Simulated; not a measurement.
# NiBaTb2O5, PBE: a self-consistent calculation at fixed positions

Program: an electronic-structure code (development build), plane waves with its own PAW datasets. The cell is disordered. It was generated, and needn't be a real material.

## Input

Lengths are in Å, energies in eV and positions fractional. Keys for the starting density, mixing and convergence are left out.

```yaml
crystal:
  lattice:
    - [5.252936, -0.685346, -0.38056]
    - [0.842776, 4.726743, -0.295839]
    - [0.014465, 0.388556, 5.179557]
  atoms:
    - { symbol: Ni, position: [0.258792, 0.658678, 0.640551] }
    - { symbol: Ba, position: [0.522052, 0.221669, 0.990264] }
    - { symbol: Tb, position: [0.990119, 0.185451, 0.640463] }
    - { symbol: Tb, position: [0.073843, 0.833426, 0.152055] }
    - { symbol: O, position: [0.838599, 0.459758, 0.27659] }
    - { symbol: O, position: [0.510003, 0.681233, 0.237622] }
    - { symbol: O, position: [0.087642, 0.337349, 0.134321] }
    - { symbol: O, position: [0.627384, 0.689599, 0.611268] }
    - { symbol: O, position: [0.328845, 0.307499, 0.403388] }
kpoints:
  mp_grid: { grid: [4, 4, 4], shift: [0.0, 0.5, 0.0] }
magnetization:
  spin_polarized: false
scf:
  occupations: { method: fermi_dirac }
  lower_state_search: "off"
hamiltonian:
  pseudopotentials: { kind: paw }
  xc: pbe
basis:
  ecutwfc: 420
```

## Result

- Free energy: -34497.2833 eV per cell, -3833.0315 eV per atom (its zero depends on the PAW datasets)
- Energy extrapolated to zero smearing: -34496.4788 eV per cell
- Valence electrons: 96
- k-points at the start of the run: 32
- Spin: not polarised

Electrons near each atom are the smooth valence density's integral over a sphere (radii in Å: Ni 1.38, Ba 1.40, Tb 1.40, O 0.95). The spheres may overlap, only waves up to 11 Å⁻¹ are summed, and the values aren't ionic charges.

| Atom | Electrons |
|---|---|
| Ni 1 | 17.64 |
| Ba 2 | 7.54 |
| Tb 3 | 17.02 |
| Tb 4 | 17.04 |
| O 5 | 5.53 |
| O 6 | 5.46 |
| O 7 | 5.59 |
| O 8 | 5.39 |
| O 9 | 5.54 |

Long-wave Fourier components of the smooth valence density, as its integral over the cell times exp(-iG·r), in electrons:

| h k l | d, Å | Re | Im |
|---|---|---|---|
| 1 0 0 | 5.288 | 17.6 | -20.2 |
| 0 0 1 | 5.177 | -10.1 | -2.10 |
| 0 1 0 | 4.803 | -8.05 | 5.54 |
| 1 0 -1 | 3.855 | -3.08 | 6.45 |
| 1 1 0 | 3.651 | 20.4 | -4.81 |
| 1 0 1 | 3.561 | 4.46 | 2.75 |
| 0 1 1 | 3.551 | 11.9 | 0.99 |
| 0 1 -1 | 3.492 | 4.09 | -0.71 |
| 1 -1 0 | 3.467 | 0.08 | 10.3 |
| 1 1 -1 | 3.045 | -6.38 | 0.60 |
| 1 -1 -1 | 2.970 | 18.9 | -13.8 |
| 1 1 1 | 2.927 | -1.06 | 16.7 |
| 1 -1 1 | 2.799 | -22.1 | -22.6 |
| 2 0 0 | 2.644 | 8.41 | -7.71 |

This state isn't known to be the ground state.
